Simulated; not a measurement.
# Zr2Te2, a composed functional: a self-consistent calculation at fixed positions

Program: an electronic-structure code (development build), plane waves with its own PAW datasets. The cell matches entry 1541210 of the Crystallography Open Database, at 1.039 times its volume per atom.

## Input

Lengths are in Å, energies in eV and positions fractional. Keys for the starting density, mixing and convergence are left out.

```yaml
crystal:
  lattice:
    - [3.99687498, 0.0, 0.0]
    - [-1.99843749, 3.46139908, 0.0]
    - [0.0, 0.0, 6.71953082]
  atoms:
    - { symbol: Zr, position: [0.3333, 0.6667, 0.25] }
    - { symbol: Zr, position: [0.6666, 0.3333, 0.75] }
    - { symbol: Te, position: [0.0, 0.0, 0.0] }
    - { symbol: Te, position: [0.0, 0.0, 0.5] }
kpoints:
  mp_grid: { grid: [5, 5, 3], shift: [0.0, 0.0, 0.5] }
magnetization:
  spin_polarized: false
scf:
  occupations: { method: fermi_dirac }
  lower_state_search: "off"
hamiltonian:
  pseudopotentials: { kind: paw }
  xc: { exchange: r2scan, correlation: pbe }
basis:
  ecutwfc: 500
```

## Result

- Free energy: -22380.1991 eV per cell, -5595.0498 eV per atom (its zero depends on the PAW datasets)
- Energy extrapolated to zero smearing: -22380.1519 eV per cell
- Valence electrons: 56
- k-points at the start of the run: 18
- Spin: not polarised

Electrons near each atom are the smooth valence density's integral over a sphere (radii in Å: Zr 1.40, Te 1.40). The spheres may overlap, only waves up to 11 Å⁻¹ are summed, and the values aren't ionic charges.

| Atom | Electrons |
|---|---|
| Zr 1 | 10.13 |
| Zr 2 | 10.13 |
| Te 3 | 14.49 |
| Te 4 | 14.49 |

Long-wave Fourier components of the smooth valence density, as the integral over the cell of the density times exp(-iG·r), in electrons:

| h k l | d, Å | Re | Im |
|---|---|---|---|
| 0 1 0 | 3.461 | 14.2 | 0.00 |
| 1 0 0 | 3.461 | 14.2 | 0.00 |
| 1 -1 0 | 3.461 | 14.2 | 0.00 |
| 0 0 2 | 3.360 | 7.19 | 0.00 |
| 0 1 1 | 3.077 | 10.5 | 0.00 |
| 0 1 -1 | 3.077 | -10.5 | 0.00 |
| 1 0 1 | 3.077 | -10.5 | 0.00 |
| 1 0 -1 | 3.077 | 10.5 | 0.00 |
| 1 -1 1 | 3.077 | 10.5 | 0.00 |
| 1 -1 -1 | 3.077 | -10.5 | 0.00 |
| 0 1 2 | 2.411 | 19.5 | 0.00 |
| 0 1 -2 | 2.411 | 19.5 | 0.00 |
| 1 0 2 | 2.411 | 19.5 | 0.00 |
| 1 0 -2 | 2.411 | 19.5 | 0.00 |

This state isn't known to be the ground state.
